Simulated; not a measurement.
# Sr2Cr2O4, LDA: a self-consistent calculation at fixed positions

Program: an electronic-structure code (development build), plane waves with its own PAW datasets. The cell is a known structure type with other elements put in, at an estimated volume. It was generated, and needn't be a real material.

## Input

Lengths are in Å, energies in eV and positions fractional. Keys for the starting density, mixing and convergence are left out.

```yaml
crystal:
  lattice:
    - [3.61701544, 0.0, 0.0]
    - [1.80850722, -8.26327777, 0.0]
    - [0.0, 0.0, -3.95437406]
  atoms:
    - { symbol: Sr, position: [0.331, 0.338, 0.75] }
    - { symbol: Sr, position: [0.669, 0.662, 0.25] }
    - { symbol: Cr, position: [0.061, 0.878, 0.75] }
    - { symbol: Cr, position: [0.939, 0.122, 0.25] }
    - { symbol: O, position: [0.945, 0.11, 0.75] }
    - { symbol: O, position: [0.055, 0.89, 0.25] }
    - { symbol: O, position: [0.181, 0.638, 0.75] }
    - { symbol: O, position: [0.819, 0.362, 0.25] }
kpoints:
  mp_grid: { grid: [5, 2, 5], shift: [0.0, 0.0, 0.0] }
magnetization:
  spin_polarized: false
scf:
  occupations: { method: fermi_dirac, width: 0.1146 }
  lower_state_search: "off"
hamiltonian:
  pseudopotentials: { kind: paw }
  xc: lda
basis:
  ecutwfc: 420
```

## Result

- Free energy: -15761.0167 eV per cell, -1970.1271 eV per atom (its zero depends on the PAW datasets)
- Energy extrapolated to zero smearing: -15760.8167 eV per cell
- Valence electrons: 72
- k-points at the start of the run: 18
- Spin: not polarised

Electrons near each atom are the smooth valence density's integral over a sphere (radii in Å: Sr 1.40, Cr 1.40, O 0.95). The spheres may overlap, only waves up to 11 Å⁻¹ are summed, and the values aren't ionic charges.

| Atom | Electrons |
|---|---|
| Sr 1 | 8.13 |
| Sr 2 | 8.13 |
| Cr 3 | 13.90 |
| Cr 4 | 13.90 |
| O 5 | 5.69 |
| O 6 | 5.69 |
| O 7 | 5.60 |
| O 8 | 5.60 |

Long-wave Fourier components of the smooth valence density, as its integral over the cell times exp(-iG·r), in electrons:

| h k l | d, Å | Re | Im |
|---|---|---|---|
| 0 1 0 | 8.263 | 11.1 | 0.00 |
| 0 2 0 | 4.132 | -4.69 | 0.00 |
| 0 1 1 | 3.567 | -6.20 | 0.00 |
| 0 1 -1 | 3.567 | 6.20 | 0.00 |
| 1 0 0 | 3.533 | 26.7 | 0.00 |
| 1 1 0 | 3.533 | 26.7 | 0.00 |
| 1 2 0 | 3.023 | 12.8 | 0.00 |
| 1 -1 0 | 3.023 | 12.8 | 0.00 |
| 0 2 1 | 2.857 | -8.87 | 0.00 |
| 0 2 -1 | 2.857 | 8.87 | 0.00 |
| 0 3 0 | 2.754 | -0.27 | 0.00 |
| 1 0 1 | 2.635 | 17.9 | 0.00 |
| 1 0 -1 | 2.635 | -17.9 | 0.00 |
| 1 1 1 | 2.635 | -17.9 | 0.00 |

This state isn't known to be the ground state.
